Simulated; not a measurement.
# Nb2Ag2F10Fe, r2SCAN: a self-consistent calculation at fixed positions

Program: an electronic-structure code (development build), plane waves with its own PAW datasets. The cell is a crystal's, with a point defect. It was generated, and needn't be a real material.

## Input

Lengths are in Å, energies in eV and positions fractional. Keys for the starting density, mixing and convergence are left out.

```yaml
crystal:
  lattice:
    - [3.700802, 3.94533, 0.05133]
    - [3.773034, -4.01421, 0.059967]
    - [3.284694, -0.023563, -6.842887]
  atoms:
    - { symbol: Nb, position: [0.990625, 0.008723, 0.997845] }
    - { symbol: Nb, position: [0.990527, 0.004, 0.511485] }
    - { symbol: Ag, position: [0.516406, 0.513065, 0.997135] }
    - { symbol: Ag, position: [0.483745, 0.506481, 0.514142] }
    - { symbol: F, position: [0.975247, 0.047798, 0.744304] }
    - { symbol: F, position: [0.031413, 0.963736, 0.258261] }
    - { symbol: F, position: [0.307471, 0.302732, 0.371501] }
    - { symbol: F, position: [0.717253, 0.695328, 0.134134] }
    - { symbol: F, position: [0.688488, 0.731126, 0.623337] }
    - { symbol: F, position: [0.285417, 0.2931, 0.880406] }
    - { symbol: F, position: [0.224245, 0.74063, 0.55426] }
    - { symbol: F, position: [0.266208, 0.803652, 0.956952] }
    - { symbol: F, position: [0.792048, 0.258462, 0.436184] }
    - { symbol: F, position: [0.761992, 0.231087, 0.039791] }
    - { symbol: Fe, position: [0.917786, 0.370449, 0.695073] }
kpoints:
  mp_grid: { grid: [4, 4, 3], shift: [0.0, 0.0, 0.5] }
magnetization:
  spin_polarized: false
scf:
  occupations: { method: fermi_dirac, width: 0.128 }
  lower_state_search: "off"
hamiltonian:
  pseudopotentials: { kind: paw }
  xc: r2scan
basis:
  ecutwfc: 500
```

## Result

- Free energy: -36916.1097 eV per cell, -2461.0740 eV per atom (its zero depends on the PAW datasets)
- Energy extrapolated to zero smearing: -36915.8735 eV per cell
- Valence electrons: 150
- k-points at the start of the run: 26
- Spin: not polarised

Electrons near each atom are the smooth valence density's integral over a sphere (radii in Å: Nb 1.40, Ag 1.40, F 0.96, Fe 1.40). The spheres may overlap, only waves up to 11 Å⁻¹ are summed, and the values aren't ionic charges.

| Atom | Electrons |
|---|---|
| Nb 1 | 12.37 |
| Nb 2 | 12.34 |
| Ag 3 | 18.12 |
| Ag 4 | 18.26 |
| F 5 | 7.04 |
| F 6 | 6.85 |
| F 7 | 6.75 |
| F 8 | 6.78 |
| F 9 | 6.80 |
| F 10 | 6.78 |
| F 11 | 6.82 |
| F 12 | 6.79 |
| F 13 | 6.80 |
| F 14 | 6.86 |
| Fe 15 | 15.86 |

Long-wave Fourier components of the smooth valence density, as its integral over the cell times exp(-iG·r), in electrons:

| h k l | d, Å | Re | Im |
|---|---|---|---|
| 0 0 1 | 6.891 | -5.11 | 15.8 |
| 0 1 0 | 5.208 | -14.8 | -9.81 |
| 1 0 0 | 5.120 | 7.11 | 7.55 |
| 0 1 1 | 4.997 | 10.3 | -5.63 |
| 1 0 1 | 4.926 | -6.25 | 10.6 |
| 1 -1 0 | 3.979 | 45.2 | 8.86 |
| 1 1 1 | 3.725 | 13.0 | -3.00 |
| 0 1 -1 | 3.632 | 0.52 | 9.82 |
| 1 0 -1 | 3.599 | -5.32 | -8.15 |
| 1 -1 1 | 3.449 | -5.91 | -14.9 |
| 0 0 2 | 3.446 | 39.8 | -9.62 |
| 1 -1 -1 | 3.443 | 12.8 | 4.11 |
| 0 1 2 | 3.423 | 3.78 | 14.3 |
| 1 0 2 | 3.402 | -5.88 | -10.1 |

This state isn't known to be the ground state.
